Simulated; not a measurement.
# Rb2F6Ge, LDA: a self-consistent calculation at fixed positions

Program: an electronic-structure code (development build), plane waves with its own PAW datasets. The cell is a slab in vacuum. It was generated, and needn't be a real material.

## Input

Lengths are in Å, energies in eV and positions fractional. Keys for the starting density, mixing and convergence are left out.

```yaml
crystal:
  lattice:
    - [5.762385, 0.0, 0.0]
    - [-2.73012, 5.150263, 0.0]
    - [0.0, 0.0, 19.82300337]
  atoms:
    - { symbol: Rb, position: [0.330747, 0.662995, 0.42879476] }
    - { symbol: Rb, position: [0.665181, 0.313327, 0.57120524] }
    - { symbol: F, position: [0.149837, 0.856549, 0.55013027] }
    - { symbol: F, position: [0.147303, 0.279482, 0.55187832] }
    - { symbol: F, position: [0.710261, 0.846169, 0.55306354] }
    - { symbol: F, position: [0.856956, 0.142555, 0.44944878] }
    - { symbol: F, position: [0.300359, 0.153834, 0.45414415] }
    - { symbol: F, position: [0.866847, 0.719108, 0.44916502] }
    - { symbol: Ge, position: [0.003682, 0.993077, 0.50273886] }
kpoints:
  mp_grid: { grid: [4, 4, 1], shift: [0.0, 0.0, 0.0] }
magnetization:
  spin_polarized: false
scf:
  occupations: { method: cold, width: 0.0711 }
  lower_state_search: "off"
hamiltonian:
  pseudopotentials: { kind: paw }
  xc: lda
efield:
  axis: 3
  dipole_correction: true
basis:
  ecutwfc: 420
```

## Result

- Free energy: -15327.1843 eV per cell, -1703.0205 eV per atom (its zero depends on the PAW datasets)
- Energy extrapolated to zero smearing: -15327.1843 eV per cell
- Valence electrons: 74
- k-points at the start of the run: 10
- Spin: not polarised

Electrons near each atom are the smooth valence density's integral over a sphere (radii in Å: Rb 1.40, F 0.96, Ge 1.40). The spheres may overlap, only waves up to 11 Å⁻¹ are summed, and the values aren't ionic charges.

| Atom | Electrons |
|---|---|
| Rb 1 | 7.43 |
| Rb 2 | 7.43 |
| F 3 | 6.79 |
| F 4 | 6.75 |
| F 5 | 6.72 |
| F 6 | 6.72 |
| F 7 | 6.73 |
| F 8 | 6.74 |
| Ge 9 | 16.00 |

Long-wave Fourier components of the smooth valence density, as the integral over the cell of the density times exp(-iG·r), in electrons:

| h k l | d, Å | Re | Im |
|---|---|---|---|
| 0 0 1 | 19.823 | -69.5 | 0.56 |
| 0 0 2 | 9.912 | 57.0 | -0.99 |
| 0 0 3 | 6.608 | -39.4 | 1.20 |
| 0 1 0 | 5.150 | 18.9 | 0.04 |
| 1 0 0 | 5.091 | 17.7 | -0.76 |
| 0 1 1 | 4.985 | -16.2 | 0.68 |
| 0 1 -1 | 4.985 | -21.2 | -0.73 |
| 1 -1 0 | 4.966 | 17.8 | -0.92 |
| 0 0 4 | 4.956 | 20.3 | -1.17 |
| 1 0 1 | 4.931 | -19.8 | 0.79 |
| 1 0 -1 | 4.931 | -15.5 | 0.82 |
| 1 -1 1 | 4.817 | -15.6 | 1.30 |
| 1 -1 -1 | 4.817 | -20.0 | 0.72 |
| 0 1 2 | 4.570 | 14.2 | -1.26 |

This state isn't known to be the ground state.
